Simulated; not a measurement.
# Sr2CuO2Cl2, r2SCAN: a self-consistent calculation at fixed positions

Program: an electronic-structure code (development build), plane waves with its own PAW datasets. The cell is strained, with displaced atoms. It was generated, and needn't be a real material.

## Input

Lengths are in Å, energies in eV and positions fractional. Keys for the starting density, mixing and convergence are left out.

```yaml
crystal:
  lattice:
    - [0.002831, 3.932548, 0.053445]
    - [3.880838, 0.002831, -0.000482]
    - [1.942781, 1.862696, -7.639233]
  atoms:
    - { symbol: Sr, position: [0.392514, 0.38693, 0.208025] }
    - { symbol: Sr, position: [0.622274, 0.609832, 0.778381] }
    - { symbol: Cu, position: [0.971505, 0.995224, 0.008483] }
    - { symbol: O, position: [0.514708, 0.994772, 0.995904] }
    - { symbol: O, position: [0.002953, 0.504544, 0.005366] }
    - { symbol: Cl, position: [0.183491, 0.199615, 0.639651] }
    - { symbol: Cl, position: [0.798262, 0.82772, 0.367369] }
kpoints:
  mp_grid: { grid: [5, 5, 3], shift: [0.0, 0.0, 0.0] }
magnetization:
  spin_polarized: false
scf:
  occupations: { method: fermi_dirac }
  lower_state_search: "off"
hamiltonian:
  pseudopotentials: { kind: paw }
  xc: r2scan
basis:
  ecutwfc: 500
```

## Result

- Free energy: -17056.7508 eV per cell, -2436.6787 eV per atom (its zero depends on the PAW datasets)
- Energy extrapolated to zero smearing: -17056.7404 eV per cell
- Valence electrons: 65
- k-points at the start of the run: 38
- Spin: not polarised

Electrons near each atom are the smooth valence density's integral over a sphere (radii in Å: Sr 1.40, Cu 1.40, O 0.95, Cl 1.28). The spheres may overlap, only waves up to 11 Å⁻¹ are summed, and the values aren't ionic charges.

| Atom | Electrons |
|---|---|
| Sr 1 | 8.15 |
| Sr 2 | 8.09 |
| Cu 3 | 19.26 |
| O 4 | 5.75 |
| O 5 | 5.74 |
| Cl 6 | 6.30 |
| Cl 7 | 6.30 |

Long-wave Fourier components of the smooth valence density, as the integral over the cell of the density times exp(-iG·r), in electrons:

| h k l | d, Å | Re | Im |
|---|---|---|---|
| 0 0 1 | 7.664 | 25.1 | -0.67 |
| 1 0 0 | 3.833 | 9.96 | 3.82 |
| 0 0 2 | 3.832 | 14.1 | -2.62 |
| 1 0 1 | 3.783 | 10.5 | 2.25 |
| 0 1 1 | 3.762 | 10.4 | -0.67 |
| 0 1 0 | 3.762 | 10.4 | 0.37 |
| 1 0 -1 | 3.158 | 12.0 | 3.04 |
| 0 1 2 | 3.091 | 11.5 | 1.05 |
| 0 1 -1 | 3.090 | 12.0 | 1.54 |
| 1 0 2 | 3.075 | 11.1 | 0.90 |
| 1 1 1 | 2.764 | 19.8 | 2.40 |
| 1 -1 0 | 2.760 | 19.8 | 3.00 |
| 1 1 0 | 2.616 | 2.11 | 3.34 |
| 1 -1 -1 | 2.613 | 2.81 | 2.39 |

This state isn't known to be the ground state.
